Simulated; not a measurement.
# K2NiO2, PBE +U: a self-consistent calculation at fixed positions

Program: an electronic-structure code (development build), plane waves with its own PAW datasets. The cell is strained, with displaced atoms. It was generated, and needn't be a real material.

## Input

Lengths are in Å, energies in eV and positions fractional. Keys for the starting density, mixing and convergence are left out.

```yaml
crystal:
  lattice:
    - [-0.034211, 3.965382, -0.018969]
    - [4.00291, -0.034211, 0.014019]
    - [1.961583, 1.996389, -6.511594]
  atoms:
    - { symbol: K, position: [0.666528, 0.662423, 0.687166] }
    - { symbol: K, position: [0.347577, 0.344654, 0.318166] }
    - { symbol: Ni, position: [0.982842, 0.007248, 0.008113] }
    - { symbol: O, position: [0.861149, 0.862958, 0.260279] }
    - { symbol: O, position: [0.130148, 0.121451, 0.738571] }
kpoints:
  mp_grid: { grid: [5, 5, 3], shift: [0.5, 0.5, 0.5] }
magnetization:
  spin_polarized: true
scf:
  occupations: { method: fermi_dirac, width: 0.034 }
hamiltonian:
  pseudopotentials: { kind: paw }
  xc: pbe
  hubbard:
    projectors: all-electron-ortho-atomic
    sites: [{ species: Ni, l: d, u_eff: 5.68 }]
basis:
  ecutwfc: 420
```

## Result

- Free energy: -10048.8343 eV per cell, -2009.7669 eV per atom (its zero depends on the PAW datasets)
- Energy extrapolated to zero smearing: -10048.8343 eV per cell
- Valence electrons: 48
- k-points at the start of the run: 38
- Spin: collinear
- Total spin moment of the cell: about 2.0 μB

Electrons near each atom are the smooth valence density's integral over a sphere (radii in Å: K 1.40, Ni 1.38, O 0.95). The spheres may overlap, only waves up to 11 Å⁻¹ are summed, and the values aren't ionic charges. The spin moments are the program's own, from other spheres that don't overlap.

| Atom | Electrons | Spin moment, μB |
|---|---|---|
| K 1 | 7.86 | 0.00 |
| K 2 | 7.86 | 0.00 |
| Ni 3 | 18.56 | 1.33 |
| O 4 | 5.70 | 0.22 |
| O 5 | 5.61 | 0.21 |

Eigenvalues of the Hubbard occupation matrices (spin up; spin down):

- Ni 3 3d: 0.89 1.00 1.00 1.00 1.00; 0.30 0.30 0.86 0.99 0.99

Long-wave Fourier components of the smooth valence density, as its integral over the cell times exp(-iG·r), in electrons:

| h k l | d, Å | Re | Im |
|---|---|---|---|
| 0 0 1 | 6.509 | 9.77 | -0.72 |
| 0 1 0 | 3.833 | 15.3 | -0.19 |
| 0 1 1 | 3.818 | 15.0 | -0.79 |
| 1 0 1 | 3.803 | 15.3 | 1.48 |
| 1 0 0 | 3.783 | 15.0 | 2.06 |
| 0 0 2 | 3.254 | -3.06 | -1.27 |
| 0 1 -1 | 2.952 | 16.3 | -0.29 |
| 1 0 2 | 2.941 | 16.3 | -0.92 |
| 0 1 2 | 2.932 | 16.0 | -2.89 |
| 1 0 -1 | 2.913 | 15.8 | 1.67 |
| 1 -1 0 | 2.841 | 31.2 | 1.59 |
| 1 1 1 | 2.793 | 30.9 | 0.06 |
| 1 -1 1 | 2.615 | 8.56 | 1.41 |
| 1 -1 -1 | 2.593 | 7.75 | 2.57 |

This state isn't known to be the ground state.
